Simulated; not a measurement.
# Na6P2S8, PBE: a self-consistent calculation at fixed positions

Program: an electronic-structure code (development build), plane waves with its own PAW datasets. The cell is strained, with displaced atoms. It was generated, and needn't be a real material.

## Input

Lengths are in Å, energies in eV and positions fractional. Keys for the starting density, mixing and convergence are left out.

```yaml
crystal:
  lattice:
    - [6.823052, 0.102327, 0.012309]
    - [0.102327, 6.933619, 0.078249]
    - [0.01253, 0.079649, 7.107341]
  atoms:
    - { symbol: Na, position: [0.996741, 0.487144, 0.423622] }
    - { symbol: Na, position: [0.515981, 0.996022, 0.576179] }
    - { symbol: Na, position: [0.500795, 0.993565, 0.076391] }
    - { symbol: Na, position: [0.000547, 0.491216, 0.913748] }
    - { symbol: Na, position: [0.998121, 0.989649, 0.008036] }
    - { symbol: Na, position: [0.514828, 0.506793, 0.515819] }
    - { symbol: P, position: [0.996425, 0.988494, 0.508613] }
    - { symbol: P, position: [0.505878, 0.497441, 0.999572] }
    - { symbol: S, position: [0.298877, 0.336002, 0.160817] }
    - { symbol: S, position: [0.347638, 0.685555, 0.829612] }
    - { symbol: S, position: [0.679174, 0.662622, 0.152711] }
    - { symbol: S, position: [0.662901, 0.309392, 0.830598] }
    - { symbol: S, position: [0.804885, 0.149231, 0.331866] }
    - { symbol: S, position: [0.845403, 0.806484, 0.670116] }
    - { symbol: S, position: [0.183254, 0.850586, 0.33271] }
    - { symbol: S, position: [0.155883, 0.196256, 0.663006] }
kpoints:
  mp_grid: { grid: [3, 3, 3], shift: [0.0, 0.5, 0.0] }
magnetization:
  spin_polarized: false
scf:
  occupations: { method: fermi_dirac }
  lower_state_search: "off"
hamiltonian:
  pseudopotentials: { kind: paw }
  xc: pbe
basis:
  ecutwfc: 420
```

## Result

- Free energy: -17660.0791 eV per cell, -1103.7549 eV per atom (its zero depends on the PAW datasets)
- Energy extrapolated to zero smearing: -17660.0791 eV per cell
- Valence electrons: 112
- k-points at the start of the run: 14
- Spin: not polarised

Electrons near each atom are the smooth valence density's integral over a sphere (radii in Å: Na 1.40, P 1.39, S 1.32). The spheres may overlap, only waves up to 11 Å⁻¹ are summed, and the values aren't ionic charges.

| Atom | Electrons |
|---|---|
| Na 1 | 8.26 |
| Na 2 | 8.29 |
| Na 3 | 8.30 |
| Na 4 | 8.30 |
| Na 5 | 8.23 |
| Na 6 | 8.22 |
| P 7 | 5.52 |
| P 8 | 5.50 |
| S 9 | 5.37 |
| S 10 | 5.49 |
| S 11 | 5.52 |
| S 12 | 5.46 |
| S 13 | 5.44 |
| S 14 | 5.54 |
| S 15 | 5.50 |
| S 16 | 5.37 |

Long-wave Fourier components of the smooth valence density, as its integral over the cell times exp(-iG·r), in electrons:

| h k l | d, Å | Re | Im |
|---|---|---|---|
| 0 0 1 | 7.106 | 0.21 | 1.47 |
| 0 1 0 | 6.930 | 0.35 | 0.34 |
| 1 0 0 | 6.821 | 0.28 | 2.08 |
| 0 1 1 | 5.018 | 0.41 | -2.10 |
| 1 1 0 | 4.935 | -2.27 | -1.24 |
| 1 0 1 | 4.928 | -0.45 | -1.83 |
| 1 0 -1 | 4.913 | 0.98 | -0.45 |
| 0 1 -1 | 4.907 | 0.97 | 2.99 |
| 1 -1 0 | 4.791 | -1.45 | 1.83 |
| 1 1 1 | 4.088 | -0.38 | 0.60 |
| 1 1 -1 | 4.019 | 0.23 | 0.19 |
| 1 -1 -1 | 3.997 | 0.77 | -0.20 |
| 1 -1 1 | 3.948 | 0.40 | -0.18 |
| 0 0 2 | 3.553 | 20.8 | -2.32 |

This state isn't known to be the ground state.
